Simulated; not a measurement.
# Na4Zn2Sn2, RPBE: a self-consistent calculation at fixed positions

Program: an electronic-structure code (development build), plane waves with its own PAW datasets. The cell is a known structure type with other elements put in, then strained and with its atoms displaced. It was generated, and needn't be a real material.

## Input

Lengths are in Å, energies in eV and positions fractional. Keys for the starting density, mixing and convergence are left out.

```yaml
crystal:
  lattice:
    - [5.071132, -0.021735, -0.013884]
    - [-2.554389, 4.395889, 5.5e-05]
    - [-0.027634, -0.015829, 9.914835]
  atoms:
    - { symbol: Na, position: [0.315481, 0.678485, 0.584803] }
    - { symbol: Na, position: [0.638436, 0.316835, 0.070759] }
    - { symbol: Na, position: [0.32755, 0.65333, 0.926535] }
    - { symbol: Na, position: [0.668073, 0.332523, 0.421258] }
    - { symbol: Zn, position: [0.981599, 0.986494, 0.261999] }
    - { symbol: Zn, position: [0.985247, 0.995847, 0.746908] }
    - { symbol: Sn, position: [0.352002, 0.689275, 0.243699] }
    - { symbol: Sn, position: [0.661966, 0.340078, 0.745591] }
kpoints:
  mp_grid: { grid: [4, 4, 2], shift: [0.5, 0.0, 0.5] }
magnetization:
  spin_polarized: false
scf:
  occupations: { method: cold, width: 0.0208 }
  lower_state_search: "off"
hamiltonian:
  pseudopotentials: { kind: paw }
  xc: rpbe
basis:
  ecutwfc: 420
```

## Result

- Free energy: -24672.1153 eV per cell, -3084.0144 eV per atom (its zero depends on the PAW datasets)
- Energy extrapolated to zero smearing: -24672.1153 eV per cell
- Valence electrons: 88
- k-points at the start of the run: 16
- Spin: not polarised

Electrons near each atom are the smooth valence density's integral over a sphere (radii in Å: Na 1.40, Zn 1.40, Sn 1.40). The spheres may overlap, only waves up to 11 Å⁻¹ are summed, and the values aren't ionic charges.

| Atom | Electrons |
|---|---|
| Na 1 | 8.25 |
| Na 2 | 8.24 |
| Na 3 | 8.25 |
| Na 4 | 8.25 |
| Zn 5 | 10.97 |
| Zn 6 | 10.97 |
| Sn 7 | 12.22 |
| Sn 8 | 12.21 |

Long-wave Fourier components of the smooth valence density, as its integral over the cell times exp(-iG·r), in electrons:

| h k l | d, Å | Re | Im |
|---|---|---|---|
| 0 0 1 | 9.915 | -0.45 | 0.44 |
| 0 0 2 | 4.957 | -25.4 | -0.50 |
| 1 -1 0 | 4.406 | -5.84 | -0.38 |
| 0 1 0 | 4.385 | -4.20 | 1.53 |
| 1 0 0 | 4.374 | -7.29 | 1.34 |
| 1 -1 -1 | 4.031 | -5.36 | 1.10 |
| 1 -1 1 | 4.022 | 6.41 | 1.29 |
| 0 1 -1 | 4.015 | -7.97 | 1.90 |
| 1 0 -1 | 4.011 | 2.14 | -2.76 |
| 0 1 1 | 4.005 | 5.14 | -2.26 |
| 1 0 1 | 3.992 | -7.38 | 0.29 |
| 0 0 3 | 3.305 | 4.68 | -0.15 |
| 1 -1 -2 | 3.299 | -17.0 | -3.72 |
| 1 0 -2 | 3.290 | -13.7 | -4.47 |

This state isn't known to be the ground state.
